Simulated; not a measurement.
# LiGeCu2Rh2MnSn, a composed functional: a self-consistent calculation at fixed positions

Program: an electronic-structure code (development build), plane waves with its own PAW datasets. The cell is a stack of two films. It was generated, and needn't be a real material.

## Input

Lengths are in Å, energies in eV and positions fractional. Keys for the starting density, mixing and convergence are left out.

```yaml
crystal:
  lattice:
    - [4.33342, 0.018588, 0.021363]
    - [-2.150613, 3.663709, -0.052313]
    - [0.040555, -0.091257, 8.057762]
  atoms:
    - { symbol: Li, position: [0.778934, 0.895271, 0.257099] }
    - { symbol: Ge, position: [0.410189, 0.186806, 0.047925] }
    - { symbol: Cu, position: [0.082452, 0.504726, 0.154344] }
    - { symbol: Cu, position: [0.423872, 0.224767, 0.337897] }
    - { symbol: Rh, position: [0.22968, 0.593609, 0.531314] }
    - { symbol: Rh, position: [0.924263, 0.921606, 0.754542] }
    - { symbol: Mn, position: [0.266694, 0.580362, 0.886251] }
    - { symbol: Sn, position: [0.598003, 0.269686, 0.629791] }
kpoints:
  mp_grid: { grid: [5, 5, 3], shift: [0.0, 0.5, 0.0] }
magnetization:
  spin_polarized: false
scf:
  occupations: { method: fermi_dirac, width: 0.1109 }
  lower_state_search: "off"
hamiltonian:
  pseudopotentials: { kind: paw }
  xc: { exchange: r2scan, correlation: pbe }
basis:
  ecutwfc: 500
```

## Result

- Free energy: -40537.5413 eV per cell, -5067.1927 eV per atom (its zero depends on the PAW datasets)
- Energy extrapolated to zero smearing: -40537.3787 eV per cell
- Valence electrons: 118
- k-points at the start of the run: 38
- Spin: not polarised

Electrons near each atom are the smooth valence density's integral over a sphere (radii in Å: Li 1.40, Ge 1.40, Cu 1.40, Rh 1.40, Mn 1.40, Sn 1.40). The spheres may overlap, only waves up to 11 Å⁻¹ are summed, and the values aren't ionic charges.

| Atom | Electrons |
|---|---|
| Li 1 | 2.85 |
| Ge 2 | 13.05 |
| Cu 3 | 18.62 |
| Cu 4 | 18.67 |
| Rh 5 | 16.31 |
| Rh 6 | 16.28 |
| Mn 7 | 14.47 |
| Sn 8 | 12.58 |

Long-wave Fourier components of the smooth valence density, as its integral over the cell times exp(-iG·r), in electrons:

| h k l | d, Å | Re | Im |
|---|---|---|---|
| 0 0 1 | 8.056 | -0.04 | 0.38 |
| 0 0 2 | 4.028 | -5.92 | -9.12 |
| 1 0 0 | 3.747 | -5.34 | -31.7 |
| 1 -1 0 | 3.718 | -10.4 | -5.29 |
| 0 1 0 | 3.672 | -18.2 | -14.8 |
| 1 -1 1 | 3.402 | -11.7 | 15.8 |
| 1 0 -1 | 3.401 | 20.9 | -13.8 |
| 1 0 1 | 3.393 | -2.35 | 1.27 |
| 0 1 -1 | 3.370 | 15.1 | -6.13 |
| 1 -1 -1 | 3.350 | 9.53 | -3.01 |
| 0 1 1 | 3.313 | -20.8 | 11.9 |
| 1 -1 2 | 2.760 | -13.8 | 21.4 |
| 1 0 -2 | 2.747 | -19.1 | -2.77 |
| 0 1 -2 | 2.745 | -9.47 | -9.65 |

This state isn't known to be the ground state.
